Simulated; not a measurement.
# Ag2Sb2Na4, PBE0: a self-consistent calculation at fixed positions

Program: an electronic-structure code (development build), plane waves with its own PAW datasets. The cell is a known structure type with other elements put in, at an estimated volume. It was generated, and needn't be a real material.

## Input

Lengths are in Å, energies in eV and positions fractional. Keys for the starting density, mixing and convergence are left out.

```yaml
crystal:
  lattice:
    - [4.654641, 3.747335, 0.0]
    - [4.654641, -3.747335, 0.0]
    - [0.0, 0.0, -5.690795]
  atoms:
    - { symbol: Ag, position: [0.5, 0.5, 0.0] }
    - { symbol: Ag, position: [0.5, 0.5, 0.5] }
    - { symbol: Sb, position: [0.2405, 0.7595, 0.75] }
    - { symbol: Sb, position: [0.7595, 0.2405, 0.25] }
    - { symbol: Na, position: [0.6861, 0.9685, 0.75] }
    - { symbol: Na, position: [0.3139, 0.0315, 0.25] }
    - { symbol: Na, position: [0.9685, 0.6861, 0.25] }
    - { symbol: Na, position: [0.0315, 0.3139, 0.75] }
kpoints:
  mp_grid: { grid: [2, 2, 2], shift: [0, 0, 0] }
magnetization:
  spin_polarized: false
scf:
  occupations: { method: methfessel_paxton, width: 0.1141 }
hamiltonian:
  pseudopotentials: { kind: paw }
  xc: pbe0
basis:
  ecutwfc: 420
```

## Result

The hybrid ran on the mesh above. Its free energy and density were then corrected to a 3×3×3 mesh, by adding the change that a PBE run showed between the two meshes.

- Free energy: -34111.1176 eV per cell, -4263.8897 eV per atom (its zero depends on the PAW datasets)
- Valence electrons: 104
- k-points at the start of the run: 6
- Spin: not polarised

Electrons near each atom are the smooth valence density's integral over a sphere (radii in Å: Ag 1.40, Sb 1.40, Na 1.40). The spheres may overlap, only waves up to 11 Å⁻¹ are summed, and the values aren't ionic charges.

| Atom | Electrons |
|---|---|
| Ag 1 | 18.40 |
| Ag 2 | 18.40 |
| Sb 3 | 13.44 |
| Sb 4 | 13.44 |
| Na 5 | 8.24 |
| Na 6 | 8.24 |
| Na 7 | 8.24 |
| Na 8 | 8.24 |

Long-wave Fourier components of the smooth valence density, as its integral over the cell times exp(-iG·r), in electrons:

| h k l | d, Å | Re | Im |
|---|---|---|---|
| 0 1 0 | 5.838 | -22.7 | 0.00 |
| 1 0 0 | 5.838 | -22.7 | 0.00 |
| 1 1 0 | 4.655 | 38.2 | 0.00 |
| 0 1 1 | 4.075 | -11.5 | 0.00 |
| 0 1 -1 | 4.075 | 11.5 | 0.00 |
| 1 0 1 | 4.075 | 11.5 | 0.00 |
| 1 0 -1 | 4.075 | -11.5 | 0.00 |
| 1 -1 0 | 3.747 | 2.10 | 0.00 |
| 1 -1 1 | 3.130 | -24.2 | 0.00 |
| 1 -1 -1 | 3.130 | 24.2 | 0.00 |
| 0 2 0 | 2.919 | 10.6 | 0.00 |
| 2 0 0 | 2.919 | 10.6 | 0.00 |
| 1 2 0 | 2.867 | -39.7 | 0.00 |
| 2 1 0 | 2.867 | -39.7 | 0.00 |

This state isn't known to be the ground state.
